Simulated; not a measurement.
# Sr4H4Br4, r2SCAN: a self-consistent calculation at fixed positions

Program: an electronic-structure code (development build), plane waves with its own PAW datasets. The cell is strained, with displaced atoms. It was generated, and needn't be a real material.

## Input

Lengths are in Å, energies in eV and positions fractional. Keys for the starting density, mixing and convergence are left out.

```yaml
crystal:
  lattice:
    - [3.996254, 0.009151, -7.265338]
    - [0.197443, 4.110216, 0.109876]
    - [4.730262, 0.385734, 7.69366]
  atoms:
    - { symbol: Sr, position: [0.416533, 0.496284, 0.582941] }
    - { symbol: Sr, position: [0.912988, 0.481784, 0.068264] }
    - { symbol: Sr, position: [0.346834, 0.989763, 0.182728] }
    - { symbol: Sr, position: [0.839284, 0.997958, 0.680201] }
    - { symbol: H, position: [0.00358, 0.984179, 0.003451] }
    - { symbol: H, position: [0.489544, 0.0087, 0.491265] }
    - { symbol: H, position: [0.241917, 0.497504, 0.251887] }
    - { symbol: H, position: [0.744682, 0.491162, 0.752661] }
    - { symbol: Br, position: [0.155024, 0.504953, 0.844215] }
    - { symbol: Br, position: [0.649596, 0.496897, 0.33934] }
    - { symbol: Br, position: [0.100632, 0.99366, 0.420278] }
    - { symbol: Br, position: [0.594401, 0.989269, 0.910196] }
kpoints:
  mp_grid: { grid: [3, 5, 3], shift: [0.5, 0.0, 0.0] }
magnetization:
  spin_polarized: false
scf:
  occupations: { method: fermi_dirac }
  lower_state_search: "off"
hamiltonian:
  pseudopotentials: { kind: paw }
  xc: r2scan
basis:
  ecutwfc: 500
```

## Result

- Free energy: -25473.9819 eV per cell, -2122.8318 eV per atom (its zero depends on the PAW datasets)
- Energy extrapolated to zero smearing: -25473.9819 eV per cell
- Valence electrons: 72
- k-points at the start of the run: 23
- Spin: not polarised

Electrons near each atom are the smooth valence density's integral over a sphere (radii in Å: Sr 1.40, H 0.66, Br 1.40). The spheres may overlap, only waves up to 11 Å⁻¹ are summed, and the values aren't ionic charges.

| Atom | Electrons |
|---|---|
| Sr 1 | 8.03 |
| Sr 2 | 8.03 |
| Sr 3 | 8.03 |
| Sr 4 | 8.02 |
| H 5 | 0.69 |
| H 6 | 0.69 |
| H 7 | 0.68 |
| H 8 | 0.69 |
| Br 9 | 6.16 |
| Br 10 | 6.17 |
| Br 11 | 6.15 |
| Br 12 | 6.16 |

Long-wave Fourier components of the smooth valence density, as the integral over the cell of the density times exp(-iG·r), in electrons:

| h k l | d, Å | Re | Im |
|---|---|---|---|
| 0 0 1 | 7.819 | 0.18 | 0.78 |
| 1 0 -1 | 7.447 | 12.4 | -0.12 |
| 1 0 0 | 7.202 | -0.69 | -0.07 |
| 1 0 -2 | 4.495 | 1.56 | -0.33 |
| 1 0 1 | 4.334 | 0.14 | 3.92 |
| 2 0 -1 | 4.143 | 0.35 | 0.56 |
| 0 1 0 | 4.094 | 0.01 | 0.15 |
| 0 0 2 | 3.910 | -0.19 | -3.39 |
| 0 1 1 | 3.793 | -0.69 | -0.32 |
| 2 0 -2 | 3.723 | -17.3 | -0.26 |
| 1 -1 -1 | 3.658 | -1.05 | -4.31 |
| 1 1 0 | 3.642 | 0.54 | -0.51 |
| 2 0 0 | 3.601 | 1.02 | 5.36 |
| 1 1 -1 | 3.521 | 0.32 | -5.18 |

This state isn't known to be the ground state.
